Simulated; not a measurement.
# Se2Co2, a composed functional: a self-consistent calculation at fixed positions

Program: an electronic-structure code (development build), plane waves with its own PAW datasets. The cell is a crystal's, with a point defect. It was generated, and needn't be a real material.

## Input

Lengths are in Å, energies in eV and positions fractional. Keys for the starting density, mixing and convergence are left out.

```yaml
crystal:
  lattice:
    - [1.809403, 3.218938, 0.02363]
    - [-1.842587, 3.238097, -0.047152]
    - [0.101677, -0.019508, 5.284781]
  atoms:
    - { symbol: Se, position: [0.339784, 0.32381, 0.241815] }
    - { symbol: Co, position: [0.651858, 0.672233, 0.747165], spin: 3.0 }
    - { symbol: Co, position: [0.989017, 0.003475, 0.012992], spin: -3.0 }
    - { symbol: Se, position: [0.003601, 0.982574, 0.498995] }
kpoints:
  mp_grid: { grid: [6, 6, 4], shift: [0, 0, 0] }
magnetization:
  spin_polarized: true
scf:
  occupations: { method: fermi_dirac }
hamiltonian:
  pseudopotentials: { kind: paw }
  xc:
    exchange: hjs_pbesol
    correlation: pbesol
    exx: { coeff: 0.173, omega: 0.207 }
basis:
  ecutwfc: 420
```

## Result

- Free energy: -21061.9500 eV per cell, -5265.4875 eV per atom (its zero depends on the PAW datasets)
- Energy extrapolated to zero smearing: -21061.9220 eV per cell
- Valence electrons: 66
- k-points at the start of the run: 76
- Spin: collinear
- Total spin moment of the cell: about -3.4 μB

Electrons near each atom are the smooth valence density's integral over a sphere (radii in Å: Se 1.40, Co 1.39). The spheres may overlap, only waves up to 11 Å⁻¹ are summed, and the values aren't ionic charges. The spin moments are the program's own, from other spheres that don't overlap.

| Atom | Electrons | Spin moment, μB |
|---|---|---|
| Se 1 | 15.25 | 0.06 |
| Co 2 | 16.49 | -1.86 |
| Co 3 | 16.71 | -1.82 |
| Se 4 | 15.33 | 0.13 |

Long-wave Fourier components of the smooth valence density, as the integral over the cell of the density times exp(-iG·r), in electrons:

| h k l | d, Å | Re | Im |
|---|---|---|---|
| 0 0 1 | 5.282 | 1.79 | 0.09 |
| 1 1 0 | 3.228 | 12.6 | -0.36 |
| 0 1 0 | 3.191 | 13.0 | 2.33 |
| 1 0 0 | 3.163 | 10.6 | 1.72 |
| 0 1 -1 | 2.777 | 21.5 | 0.04 |
| 1 1 -1 | 2.763 | -18.0 | 1.50 |
| 1 0 1 | 2.751 | -16.8 | -2.12 |
| 1 1 1 | 2.746 | 21.1 | -0.81 |
| 0 1 1 | 2.688 | -17.8 | -4.11 |
| 1 0 -1 | 2.679 | 19.6 | 2.93 |
| 0 0 2 | 2.641 | 0.02 | -3.34 |
| 0 1 -2 | 2.073 | 26.4 | 0.10 |
| 1 0 2 | 2.058 | 27.4 | -1.60 |
| 1 1 -2 | 2.051 | 25.7 | 3.99 |

This state isn't known to be the ground state.
